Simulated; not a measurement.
# Tm2S4Li2, r2SCAN: a self-consistent calculation at fixed positions

Program: an electronic-structure code (development build), plane waves with its own PAW datasets. The cell is a known structure type with other elements put in, at an estimated volume. It was generated, and needn't be a real material.

## Input

Lengths are in Å, energies in eV and positions fractional. Keys for the starting density, mixing and convergence are left out.

```yaml
crystal:
  lattice:
    - [1.89624482, 3.28439159, 0.0]
    - [-1.89624482, 3.28439159, 0.0]
    - [0.0, -4.37918344, 12.68326211]
  atoms:
    - { symbol: Tm, position: [0.0, 0.0, 0.0], spin: 2.0 }
    - { symbol: Tm, position: [0.0, 0.0, 0.5], spin: -2.0 }
    - { symbol: S, position: [0.25749, 0.25749, 0.386235] }
    - { symbol: S, position: [0.25749, 0.25749, 0.886235] }
    - { symbol: S, position: [0.74251, 0.74251, 0.113765] }
    - { symbol: S, position: [0.74251, 0.74251, 0.613765] }
    - { symbol: Li, position: [0.5, 0.5, 0.25] }
    - { symbol: Li, position: [0.5, 0.5, 0.75] }
kpoints:
  mp_grid: { grid: [6, 6, 2], shift: [0.5, 0.5, 0.5] }
magnetization:
  spin_polarized: true
scf:
  occupations: { method: gaussian, width: 0.0798 }
hamiltonian:
  pseudopotentials: { kind: paw }
  xc: r2scan
basis:
  ecutwfc: 500
```

## Result

- Free energy: -29895.1626 eV per cell, -3736.8953 eV per atom (its zero depends on the PAW datasets)
- Energy extrapolated to zero smearing: -29895.1626 eV per cell
- Valence electrons: 76
- k-points at the start of the run: 36 (the crystal's symmetry wasn't imposed)
- Spin: collinear
- Total spin moment of the cell: about 0.0 μB

Electrons near each atom are the smooth valence density's integral over a sphere (radii in Å: Tm 1.40, S 1.32, Li 1.40). The spheres may overlap, only waves up to 11 Å⁻¹ are summed, and the values aren't ionic charges. The spin moments are the program's own, from other spheres that don't overlap.

| Atom | Electrons | Spin moment, μB |
|---|---|---|
| Tm 1 | 20.88 | 1.89 |
| Tm 2 | 20.88 | -1.89 |
| S 3 | 5.51 | -0.03 |
| S 4 | 5.51 | 0.03 |
| S 5 | 5.51 | 0.03 |
| S 6 | 5.51 | -0.03 |
| Li 7 | 2.43 | 0.00 |
| Li 8 | 2.43 | 0.00 |

Long-wave Fourier components of the smooth valence density, as its integral over the cell times exp(-iG·r), in electrons:

| h k l | d, Å | Re | Im |
|---|---|---|---|
| 0 0 2 | 6.342 | 39.0 | 0.00 |
| 0 1 0 | 3.236 | 28.2 | 0.00 |
| 1 0 0 | 3.236 | 28.2 | 0.00 |
| 1 1 -2 | 3.236 | 28.2 | 0.00 |
| 0 0 4 | 3.171 | 24.6 | 0.00 |
| 1 1 0 | 3.104 | 24.1 | 0.00 |
| 0 1 -2 | 3.104 | 24.1 | 0.00 |
| 1 0 -2 | 3.104 | 24.1 | 0.00 |
| 0 1 2 | 2.703 | 41.3 | 0.00 |
| 1 0 2 | 2.703 | 41.3 | 0.00 |
| 1 1 -4 | 2.703 | 41.3 | 0.00 |
| 1 1 2 | 2.486 | 22.5 | 0.00 |
| 0 1 -4 | 2.486 | 22.5 | 0.00 |
| 1 0 -4 | 2.486 | 22.5 | 0.00 |

This state isn't known to be the ground state. An open f shell has many self-consistent states, and a run often ends in a higher one.
